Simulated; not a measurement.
# Sb4Si2O8, a composed functional: a self-consistent calculation at fixed positions

Program: an electronic-structure code (development build), plane waves with its own PAW datasets. The cell is a slab in vacuum. It was generated, and needn't be a real material.

## Input

Lengths are in Å, energies in eV and positions fractional. Keys for the starting density, mixing and convergence are left out.

```yaml
crystal:
  lattice:
    - [10.814706, 0.0, 0.0]
    - [-0.104703, -7.058351, 0.0]
    - [0.0, 0.0, 10.397235]
  atoms:
    - { symbol: Sb, position: [0.321353, 0.325005, 0.089002] }
    - { symbol: Sb, position: [0.59, 0.322646, 0.099209] }
    - { symbol: Sb, position: [0.362947, 0.843459, 0.111524] }
    - { symbol: Sb, position: [0.067776, 0.830133, 0.106685] }
    - { symbol: Si, position: [0.958765, 0.269844, 0.101777] }
    - { symbol: Si, position: [0.708814, 0.827873, 0.082667] }
    - { symbol: O, position: [0.048244, 0.143169, 0.044076] }
    - { symbol: O, position: [0.059627, 0.524909, 0.145525] }
    - { symbol: O, position: [0.35302, 0.563304, 0.25627] }
    - { symbol: O, position: [0.843951, 0.252918, 0.23996] }
    - { symbol: O, position: [0.605407, 0.024689, 0.168684] }
    - { symbol: O, position: [0.605178, 0.636177, 0.046715] }
    - { symbol: O, position: [0.8222, 0.756876, 0.226672] }
    - { symbol: O, position: [0.332699, 0.037824, 0.246034] }
kpoints:
  mp_grid: { grid: [2, 3, 1], shift: [0.0, 0.0, 0.0] }
magnetization:
  spin_polarized: false
scf:
  occupations: { method: fermi_dirac }
  lower_state_search: "off"
hamiltonian:
  pseudopotentials: { kind: paw }
  xc: { exchange: r2scan, correlation: pbesol }
basis:
  ecutwfc: 500
```

## Result

- Free energy: -31854.6770 eV per cell, -2275.3341 eV per atom (its zero depends on the PAW datasets)
- Energy extrapolated to zero smearing: -31854.4996 eV per cell
- Valence electrons: 116
- k-points at the start of the run: 4
- Spin: not polarised

Electrons near each atom are the smooth valence density's integral over a sphere (radii in Å: Sb 1.40, Si 1.40, O 0.95). The spheres may overlap, only waves up to 11 Å⁻¹ are summed, and the values aren't ionic charges.

| Atom | Electrons |
|---|---|
| Sb 1 | 12.73 |
| Sb 2 | 12.75 |
| Sb 3 | 12.87 |
| Sb 4 | 12.70 |
| Si 5 | 4.91 |
| Si 6 | 3.47 |
| O 7 | 5.91 |
| O 8 | 5.49 |
| O 9 | 5.35 |
| O 10 | 5.42 |
| O 11 | 5.52 |
| O 12 | 5.64 |
| O 13 | 5.37 |
| O 14 | 5.51 |

Long-wave Fourier components of the smooth valence density, as its integral over the cell times exp(-iG·r), in electrons:

| h k l | d, Å | Re | Im |
|---|---|---|---|
| 1 0 0 | 10.813 | -10.7 | -13.5 |
| 0 0 1 | 10.397 | 69.4 | -74.3 |
| 1 0 1 | 7.495 | -14.7 | -3.48 |
| 1 0 -1 | 7.495 | 0.90 | -16.3 |
| 0 1 0 | 7.058 | 3.01 | -0.60 |
| 1 -1 0 | 5.951 | 0.71 | -9.70 |
| 1 1 0 | 5.871 | 8.37 | 4.22 |
| 0 1 1 | 5.840 | 2.39 | -4.84 |
| 0 1 -1 | 5.840 | -0.37 | 1.30 |
| 2 0 0 | 5.407 | 5.08 | 3.37 |
| 0 0 2 | 5.199 | -1.05 | -68.0 |
| 1 -1 1 | 5.165 | 0.14 | -2.24 |
| 1 -1 -1 | 5.165 | 11.7 | -15.8 |
| 1 1 1 | 5.112 | 12.8 | -1.37 |

This state isn't known to be the ground state.
